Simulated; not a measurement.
# K3H3Ni4Ta2Ga2, a composed functional: a self-consistent calculation at fixed positions

Program: an electronic-structure code (development build), plane waves with its own PAW datasets. The cell is a stack of two films. It was generated, and needn't be a real material.

## Input

Lengths are in Å, energies in eV and positions fractional. Keys for the starting density, mixing and convergence are left out.

```yaml
crystal:
  lattice:
    - [4.132948, 0.002975, -0.00617]
    - [2.06905, 3.578637, -0.014451]
    - [-0.025814, -0.054915, 17.294548]
  atoms:
    - { symbol: K, position: [0.299019, 0.429118, 0.14289] }
    - { symbol: K, position: [0.691082, 0.717364, 0.315067] }
    - { symbol: K, position: [0.957836, 0.10876, 0.510999] }
    - { symbol: H, position: [0.587005, 0.758557, 0.046774] }
    - { symbol: H, position: [0.964276, 0.118346, 0.237401] }
    - { symbol: H, position: [0.32259, 0.314001, 0.425457] }
    - { symbol: Ni, position: [0.27646, 0.005864, 0.658948] }
    - { symbol: Ni, position: [0.614906, 0.268224, 0.861594] }
    - { symbol: Ni, position: [0.861406, 0.682826, 0.755902] }
    - { symbol: Ni, position: [0.258219, 0.992875, 0.949233] }
    - { symbol: Ta, position: [0.578967, 0.371287, 0.703044] }
    - { symbol: Ta, position: [0.89429, 0.698686, 0.910401] }
    - { symbol: Ga, position: [0.86114, 0.710379, 0.589156] }
    - { symbol: Ga, position: [0.259237, 0.992758, 0.803621] }
kpoints:
  mp_grid: { grid: [5, 5, 1], shift: [0.5, 0.5, 0.0] }
magnetization:
  spin_polarized: false
scf:
  occupations: { method: fermi_dirac }
  lower_state_search: "off"
hamiltonian:
  pseudopotentials: { kind: paw }
  xc: { exchange: { pbe: 0.42, slater: 0.58 }, correlation: pbe }
total_charge: -1
basis:
  ecutwfc: 420
```

## Result

- Free energy: -54588.9131 eV per cell, -3899.2081 eV per atom (its zero depends on the PAW datasets)
- Energy extrapolated to zero smearing: -54588.7920 eV per cell
- Valence electrons: 155
- k-points at the start of the run: 13
- Spin: not polarised

Electrons near each atom are the smooth valence density's integral over a sphere (radii in Å: K 1.40, H 0.66, Ni 1.38, Ta 1.40, Ga 1.40). The spheres may overlap, only waves up to 11 Å⁻¹ are summed, and the values aren't ionic charges.

| Atom | Electrons |
|---|---|
| K 1 | 7.84 |
| K 2 | 7.86 |
| K 3 | 8.13 |
| H 4 | 0.52 |
| H 5 | 0.58 |
| H 6 | 0.55 |
| Ni 7 | 18.07 |
| Ni 8 | 18.14 |
| Ni 9 | 18.15 |
| Ni 10 | 17.88 |
| Ta 11 | 11.38 |
| Ta 12 | 11.42 |
| Ga 13 | 12.22 |
| Ga 14 | 12.58 |

Long-wave Fourier components of the smooth valence density, as its integral over the cell times exp(-iG·r), in electrons:

| h k l | d, Å | Re | Im |
|---|---|---|---|
| 0 0 1 | 17.294 | 13.2 | 73.9 |
| 0 0 2 | 8.647 | -21.2 | 10.5 |
| 0 0 3 | 5.765 | 1.54 | 17.2 |
| 0 0 4 | 4.324 | -10.6 | 10.7 |
| 1 1 0 | 3.581 | -15.0 | -14.3 |
| 0 1 0 | 3.577 | 19.7 | 9.55 |
| 1 0 0 | 3.576 | 1.84 | -0.72 |
| 1 1 -1 | 3.510 | -4.64 | 6.73 |
| 0 1 -1 | 3.507 | 6.07 | -23.0 |
| 1 0 1 | 3.503 | -12.8 | -10.5 |
| 1 1 1 | 3.502 | 13.4 | -2.28 |
| 1 0 -1 | 3.502 | -8.45 | -13.4 |
| 0 1 1 | 3.498 | -0.66 | 9.11 |
| 0 0 5 | 3.459 | -13.3 | 14.4 |

This state isn't known to be the ground state.
